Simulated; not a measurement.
# Os4As4S4, r2SCAN: a self-consistent calculation at fixed positions

Program: an electronic-structure code (development build), plane waves with its own PAW datasets. The cell is a known structure type with other elements put in, at an estimated volume. It was generated, and needn't be a real material.

## Input

Lengths are in Å, energies in eV and positions fractional. Keys for the starting density, mixing and convergence are left out.

```yaml
crystal:
  lattice:
    - [5.80762, 0.0, 0.0]
    - [0.0, 5.80762, 0.0]
    - [0.0, 0.0, 5.80762]
  atoms:
    - { symbol: Os, position: [0.9944, 0.9944, 0.9944] }
    - { symbol: Os, position: [0.5056, 0.0056, 0.4944] }
    - { symbol: Os, position: [0.4944, 0.5056, 0.0056] }
    - { symbol: Os, position: [0.0056, 0.4944, 0.5056] }
    - { symbol: As, position: [0.6182, 0.6182, 0.6182] }
    - { symbol: As, position: [0.8818, 0.3818, 0.1182] }
    - { symbol: As, position: [0.1182, 0.8818, 0.3818] }
    - { symbol: As, position: [0.3818, 0.1182, 0.8818] }
    - { symbol: S, position: [0.3849, 0.3849, 0.3849] }
    - { symbol: S, position: [0.1151, 0.6151, 0.8849] }
    - { symbol: S, position: [0.8849, 0.1151, 0.6151] }
    - { symbol: S, position: [0.6151, 0.8849, 0.1151] }
kpoints:
  mp_grid: { grid: [3, 3, 3], shift: [0.5, 0.5, 0.5] }
magnetization:
  spin_polarized: false
scf:
  occupations: { method: fermi_dirac }
  lower_state_search: "off"
hamiltonian:
  pseudopotentials: { kind: paw }
  xc: r2scan
basis:
  ecutwfc: 500
```

## Result

- Free energy: -68673.9366 eV per cell, -5722.8281 eV per atom (its zero depends on the PAW datasets)
- Energy extrapolated to zero smearing: -68673.7100 eV per cell
- Valence electrons: 148
- k-points at the start of the run: 4
- Spin: not polarised

Electrons near each atom are the smooth valence density's integral over a sphere (radii in Å: Os 1.40, As 1.40, S 1.32). The spheres may overlap, only waves up to 11 Å⁻¹ are summed, and the values aren't ionic charges.

| Atom | Electrons |
|---|---|
| Os 1 | 15.15 |
| Os 2 | 15.15 |
| Os 3 | 15.15 |
| Os 4 | 15.15 |
| As 5 | 14.45 |
| As 6 | 14.45 |
| As 7 | 14.45 |
| As 8 | 14.45 |
| S 9 | 5.63 |
| S 10 | 5.63 |
| S 11 | 5.63 |
| S 12 | 5.63 |

Long-wave Fourier components of the smooth valence density, as the integral over the cell of the density times exp(-iG·r), in electrons:

| h k l | d, Å | Re | Im |
|---|---|---|---|
| 0 1 1 | 4.107 | 0.00 | -14.5 |
| 0 1 -1 | 4.107 | 0.00 | -14.5 |
| 1 0 1 | 4.107 | 0.00 | -14.5 |
| 1 0 -1 | 4.107 | 0.00 | 14.5 |
| 1 1 0 | 4.107 | 0.00 | -14.5 |
| 1 -1 0 | 4.107 | 0.00 | -14.5 |
| 1 1 1 | 3.353 | 18.2 | -9.70 |
| 1 1 -1 | 3.353 | 18.2 | 9.70 |
| 1 -1 1 | 3.353 | 18.2 | 9.70 |
| 1 -1 -1 | 3.353 | 18.2 | -9.70 |
| 0 0 2 | 2.904 | 39.7 | 0.00 |
| 0 2 0 | 2.904 | 39.7 | 0.00 |
| 2 0 0 | 2.904 | 39.7 | 0.00 |
| 0 1 2 | 2.597 | 0.00 | 22.9 |

This state isn't known to be the ground state.
